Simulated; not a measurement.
# Se9, r2SCANh: a self-consistent calculation at fixed positions

Program: an electronic-structure code (development build), plane waves with its own PAW datasets. The cell is a known structure type with other elements put in, then strained and with its atoms displaced. It was generated, and needn't be a real material.

## Input

Lengths are in Å, energies in eV and positions fractional. Keys for the starting density, mixing and convergence are left out.

```yaml
crystal:
  lattice:
    - [3.873101, 6.647241, -0.048428]
    - [-3.713419, 6.555049, -0.000681]
    - [-0.028975, -0.017206, 4.521044]
  atoms:
    - { symbol: Se, position: [0.751056, 0.55288, 0.599325] }
    - { symbol: Se, position: [0.728473, 0.746176, 0.313107] }
    - { symbol: Se, position: [0.544224, 0.706903, 0.977627] }
    - { symbol: Se, position: [0.334031, 0.481241, 0.443772] }
    - { symbol: Se, position: [0.460274, 0.24161, 0.726055] }
    - { symbol: Se, position: [0.197235, 0.29254, 0.095247] }
    - { symbol: Se, position: [0.863725, 0.139579, 0.143854] }
    - { symbol: Se, position: [0.997776, 0.900014, 0.868288] }
    - { symbol: Se, position: [0.128138, 0.014624, 0.499003] }
kpoints:
  mp_grid: { grid: [2, 2, 2], shift: [0, 0, 0] }
magnetization:
  spin_polarized: false
scf:
  occupations: { method: fermi_dirac, width: 0.1428 }
hamiltonian:
  pseudopotentials: { kind: paw }
  xc: r2scanh
basis:
  ecutwfc: 500
```

## Result

The hybrid ran on the mesh above. Its free energy and density were then corrected to a 3×3×4 mesh, by adding the change that an r2SCAN run showed between the two meshes.

- Free energy: -49294.8134 eV per cell, -5477.2015 eV per atom (its zero depends on the PAW datasets)
- Valence electrons: 144
- k-points at the start of the run: 8
- Spin: not polarised

Electrons near each atom are the smooth valence density's integral over a sphere (radii in Å: Se 1.40). The spheres may overlap, only waves up to 11 Å⁻¹ are summed, and the values aren't ionic charges.

| Atom | Electrons |
|---|---|
| Se 1 | 15.91 |
| Se 2 | 15.95 |
| Se 3 | 15.33 |
| Se 4 | 15.30 |
| Se 5 | 15.35 |
| Se 6 | 14.85 |
| Se 7 | 15.46 |
| Se 8 | 15.51 |
| Se 9 | 15.06 |

Long-wave Fourier components of the smooth valence density, as its integral over the cell times exp(-iG·r), in electrons:

| h k l | d, Å | Re | Im |
|---|---|---|---|
| 1 0 0 | 6.646 | 1.62 | 3.67 |
| 1 1 0 | 6.600 | 2.83 | -7.26 |
| 0 1 0 | 6.508 | 0.03 | -0.98 |
| 0 0 1 | 4.521 | -2.22 | -2.29 |
| 2 1 0 | 3.846 | 44.1 | -8.70 |
| 1 -1 0 | 3.792 | 59.7 | 1.80 |
| 1 2 0 | 3.766 | 50.1 | -2.79 |
| 1 0 -1 | 3.764 | 1.11 | 13.3 |
| 1 1 -1 | 3.742 | 7.37 | -8.41 |
| 0 1 1 | 3.725 | 13.6 | -1.89 |
| 1 1 1 | 3.717 | -6.65 | 7.18 |
| 1 0 1 | 3.713 | 7.95 | -4.95 |
| 0 1 -1 | 3.700 | 14.4 | -3.39 |
| 2 0 0 | 3.323 | -7.90 | -0.36 |

This state isn't known to be the ground state.
